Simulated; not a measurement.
# OsYBa2O6, PBE +U: a self-consistent calculation at fixed positions

Program: an electronic-structure code (development build), plane waves with its own PAW datasets. The cell is a known structure type with other elements put in, at an estimated volume. It was generated, and needn't be a real material.

## Input

Lengths are in Å, energies in eV and positions fractional. Keys for the starting density, mixing and convergence are left out.

```yaml
crystal:
  lattice:
    - [0.0, 4.19506321, 4.19506321]
    - [4.19506321, 0.0, 4.19506321]
    - [4.19506321, 4.19506321, 0.0]
  atoms:
    - { symbol: Os, position: [0.0, 0.0, 0.0], spin: 3.0 }
    - { symbol: "Y", position: [0.5, 0.5, 0.5] }
    - { symbol: Ba, position: [0.25, 0.25, 0.25] }
    - { symbol: Ba, position: [0.75, 0.75, 0.75] }
    - { symbol: O, position: [0.765788605, 0.234211395, 0.234211395] }
    - { symbol: O, position: [0.234211395, 0.765788605, 0.765788605] }
    - { symbol: O, position: [0.234211395, 0.765788605, 0.234211395] }
    - { symbol: O, position: [0.765788605, 0.234211395, 0.765788605] }
    - { symbol: O, position: [0.234211395, 0.234211395, 0.765788605] }
    - { symbol: O, position: [0.765788605, 0.765788605, 0.234211395] }
kpoints:
  mp_grid: { grid: [4, 4, 4], shift: [0.0, 0.0, 0.0] }
magnetization:
  spin_polarized: true
scf:
  occupations: { method: gaussian, width: 0.0801 }
hamiltonian:
  pseudopotentials: { kind: paw }
  xc: pbe
  hubbard:
    projectors: all-electron-ortho-atomic
    sites: [{ species: Os, l: d, u_eff: 1.21 }]
basis:
  ecutwfc: 420
```

## Result

- Free energy: -30545.8499 eV per cell, -3054.5850 eV per atom (its zero depends on the PAW datasets)
- Energy extrapolated to zero smearing: -30545.8498 eV per cell
- Valence electrons: 83
- k-points at the start of the run: 8
- Spin: collinear
- Total spin moment of the cell: about 3.0 μB

Electrons near each atom are the smooth valence density's integral over a sphere (radii in Å: Os 1.40, Y 1.40, Ba 1.40, O 0.95). The spheres may overlap, only waves up to 11 Å⁻¹ are summed, and the values aren't ionic charges. The spin moments are the program's own, from other spheres that don't overlap.

| Atom | Electrons | Spin moment, μB |
|---|---|---|
| Os 1 | 15.48 | 1.33 |
| Y 2 | 9.17 | 0.01 |
| Ba 3 | 7.37 | 0.01 |
| Ba 4 | 7.37 | 0.01 |
| O 5 | 5.72 | 0.11 |
| O 6 | 5.72 | 0.11 |
| O 7 | 5.72 | 0.11 |
| O 8 | 5.72 | 0.11 |
| O 9 | 5.72 | 0.11 |
| O 10 | 5.72 | 0.11 |

Eigenvalues of the Hubbard occupation matrices (spin up; spin down):

- Os 1 5d: 0.47 0.47 0.98 0.98 0.98; 0.35 0.35 0.35 0.43 0.43

Long-wave Fourier components of the smooth valence density, as its integral over the cell times exp(-iG·r), in electrons:

| h k l | d, Å | Re | Im |
|---|---|---|---|
| 0 0 1 | 4.844 | 7.73 | 0.00 |
| 0 1 0 | 4.844 | 7.73 | 0.00 |
| 1 0 0 | 4.844 | 7.73 | 0.00 |
| 1 1 1 | 4.844 | 7.73 | 0.00 |
| 0 1 1 | 4.195 | 18.4 | 0.00 |
| 1 0 1 | 4.195 | 18.4 | 0.00 |
| 1 1 0 | 4.195 | 18.4 | 0.00 |
| 0 1 -1 | 2.966 | 12.0 | 0.00 |
| 1 0 -1 | 2.966 | 12.0 | 0.00 |
| 1 1 2 | 2.966 | 12.0 | 0.00 |
| 1 2 1 | 2.966 | 12.0 | 0.00 |
| 1 -1 0 | 2.966 | 12.0 | 0.00 |
| 2 1 1 | 2.966 | 12.0 | 0.00 |
| 0 1 2 | 2.530 | 2.29 | 0.00 |

This state isn't known to be the ground state.
